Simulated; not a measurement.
# Ce2Rb2Te4, PBE: a self-consistent calculation at fixed positions

Program: an electronic-structure code (development build), plane waves with its own PAW datasets. The cell is disordered. It was generated, and needn't be a real material.

## Input

Lengths are in Å, energies in eV and positions fractional. Keys for the starting density, mixing and convergence are left out.

```yaml
crystal:
  lattice:
    - [7.84489, -1.620685, -0.709124]
    - [-0.501485, 6.909706, 0.246286]
    - [-0.235689, 1.144465, 6.706128]
  atoms:
    - { symbol: Ce, position: [0.622522, 0.869943, 0.922073] }
    - { symbol: Ce, position: [0.195138, 0.215484, 0.894683] }
    - { symbol: Rb, position: [0.422895, 0.455345, 0.387468] }
    - { symbol: Rb, position: [0.865565, 0.268851, 0.394707] }
    - { symbol: Te, position: [0.013757, 0.822243, 0.413797] }
    - { symbol: Te, position: [0.009879, 0.69396, 0.00807] }
    - { symbol: Te, position: [0.392517, 0.959088, 0.317421] }
    - { symbol: Te, position: [0.677798, 0.394058, 0.865356] }
kpoints:
  mp_grid: { grid: [3, 3, 3], shift: [0.0, 0.0, 0.5] }
magnetization:
  spin_polarized: false
scf:
  occupations: { method: fermi_dirac }
  lower_state_search: "off"
hamiltonian:
  pseudopotentials: { kind: paw }
  xc: pbe
basis:
  ecutwfc: 420
```

## Result

- Free energy: -47607.5713 eV per cell, -5950.9464 eV per atom (its zero depends on the PAW datasets)
- Energy extrapolated to zero smearing: -47607.0858 eV per cell
- Valence electrons: 106
- k-points at the start of the run: 14
- Spin: not polarised

Electrons near each atom are the smooth valence density's integral over a sphere (radii in Å: Ce 1.40, Rb 1.40, Te 1.40). The spheres may overlap, only waves up to 11 Å⁻¹ are summed, and the values aren't ionic charges.

| Atom | Electrons |
|---|---|
| Ce 1 | 9.21 |
| Ce 2 | 9.24 |
| Rb 3 | 7.48 |
| Rb 4 | 7.47 |
| Te 5 | 13.99 |
| Te 6 | 14.03 |
| Te 7 | 14.07 |
| Te 8 | 14.06 |

Long-wave Fourier components of the smooth valence density, as its integral over the cell times exp(-iG·r), in electrons:

| h k l | d, Å | Re | Im |
|---|---|---|---|
| 1 0 0 | 7.691 | 5.73 | 1.65 |
| 0 0 1 | 6.626 | 9.96 | -9.45 |
| 0 1 0 | 6.567 | 4.57 | 9.21 |
| 1 -1 0 | 5.759 | -6.00 | -29.0 |
| 1 0 -1 | 5.301 | 14.2 | 11.1 |
| 0 1 1 | 5.124 | 2.97 | -12.9 |
| 1 -1 -1 | 4.941 | 2.90 | -14.5 |
| 1 0 1 | 4.779 | -13.2 | 6.25 |
| 1 1 0 | 4.470 | 1.48 | 2.59 |
| 0 1 -1 | 4.310 | -21.2 | 13.7 |
| 1 -1 1 | 3.926 | -3.37 | 5.53 |
| 2 0 0 | 3.845 | 15.7 | -1.73 |
| 1 1 1 | 3.806 | -11.1 | 0.64 |
| 2 -1 0 | 3.755 | 3.17 | -22.4 |

This state isn't known to be the ground state.
